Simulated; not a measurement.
# Cs4Si2P4, a composed functional: a self-consistent calculation at fixed positions

Program: an electronic-structure code (development build), plane waves with its own PAW datasets. The cell is strained, with displaced atoms. It was generated, and needn't be a real material.

## Input

Lengths are in Å, energies in eV and positions fractional. Keys for the starting density, mixing and convergence are left out.

```yaml
crystal:
  lattice:
    - [0.001105, 0.001952, 6.349305]
    - [7.17369, -3.789789, 3.174737]
    - [7.218001, 3.875769, -3.172217]
  atoms:
    - { symbol: Cs, position: [0.34046, 0.008838, 0.687979] }
    - { symbol: Cs, position: [0.657084, 0.989559, 0.307961] }
    - { symbol: Cs, position: [0.170689, 0.683868, 0.016899] }
    - { symbol: Cs, position: [0.828304, 0.308323, 0.983077] }
    - { symbol: Si, position: [0.247608, 0.496148, 0.504507] }
    - { symbol: Si, position: [0.768669, 0.497838, 0.507871] }
    - { symbol: P, position: [0.339401, 0.745445, 0.432995] }
    - { symbol: P, position: [0.664052, 0.257729, 0.565762] }
    - { symbol: P, position: [0.147192, 0.437712, 0.736915] }
    - { symbol: P, position: [0.847424, 0.553967, 0.262406] }
kpoints:
  mp_grid: { grid: [4, 3, 3], shift: [0.5, 0.5, 0.0] }
magnetization:
  spin_polarized: false
scf:
  occupations: { method: fermi_dirac }
  lower_state_search: "off"
hamiltonian:
  pseudopotentials: { kind: paw }
  xc: { exchange: { pbe: 0.52, rpw86: 0.48 }, correlation: pbe }
basis:
  ecutwfc: 420
```

## Result

- Free energy: -27124.1328 eV per cell, -2712.4133 eV per atom (its zero depends on the PAW datasets)
- Energy extrapolated to zero smearing: -27124.1324 eV per cell
- Valence electrons: 64
- k-points at the start of the run: 18
- Spin: not polarised

Electrons near each atom are the smooth valence density's integral over a sphere (radii in Å: Cs 1.40, Si 1.40, P 1.39). The spheres may overlap, only waves up to 11 Å⁻¹ are summed, and the values aren't ionic charges.

| Atom | Electrons |
|---|---|
| Cs 1 | 6.68 |
| Cs 2 | 6.68 |
| Cs 3 | 6.68 |
| Cs 4 | 6.68 |
| Si 5 | 3.43 |
| Si 6 | 3.54 |
| P 7 | 4.45 |
| P 8 | 4.47 |
| P 9 | 4.62 |
| P 10 | 4.51 |

Long-wave Fourier components of the smooth valence density, as its integral over the cell times exp(-iG·r), in electrons:

| h k l | d, Å | Re | Im |
|---|---|---|---|
| 0 1 1 | 7.196 | 5.52 | -0.20 |
| 0 0 1 | 6.800 | -5.97 | 0.13 |
| 0 1 0 | 6.734 | -5.82 | -0.37 |
| 1 1 0 | 5.810 | 0.41 | -0.31 |
| 1 0 -1 | 5.808 | -0.69 | -0.12 |
| 1 0 0 | 4.892 | 0.00 | 0.06 |
| 1 1 -1 | 4.889 | 0.58 | 0.46 |
| 0 1 2 | 4.089 | -12.1 | 0.13 |
| 1 1 1 | 4.060 | 7.23 | 0.37 |
| 1 0 -2 | 4.058 | 6.79 | -0.08 |
| 0 2 1 | 4.045 | -12.4 | -0.72 |
| 1 -1 -1 | 4.031 | -5.70 | 0.18 |
| 1 2 0 | 4.030 | -6.04 | -0.27 |
| 0 1 -1 | 3.834 | -8.16 | 0.12 |

This state isn't known to be the ground state.
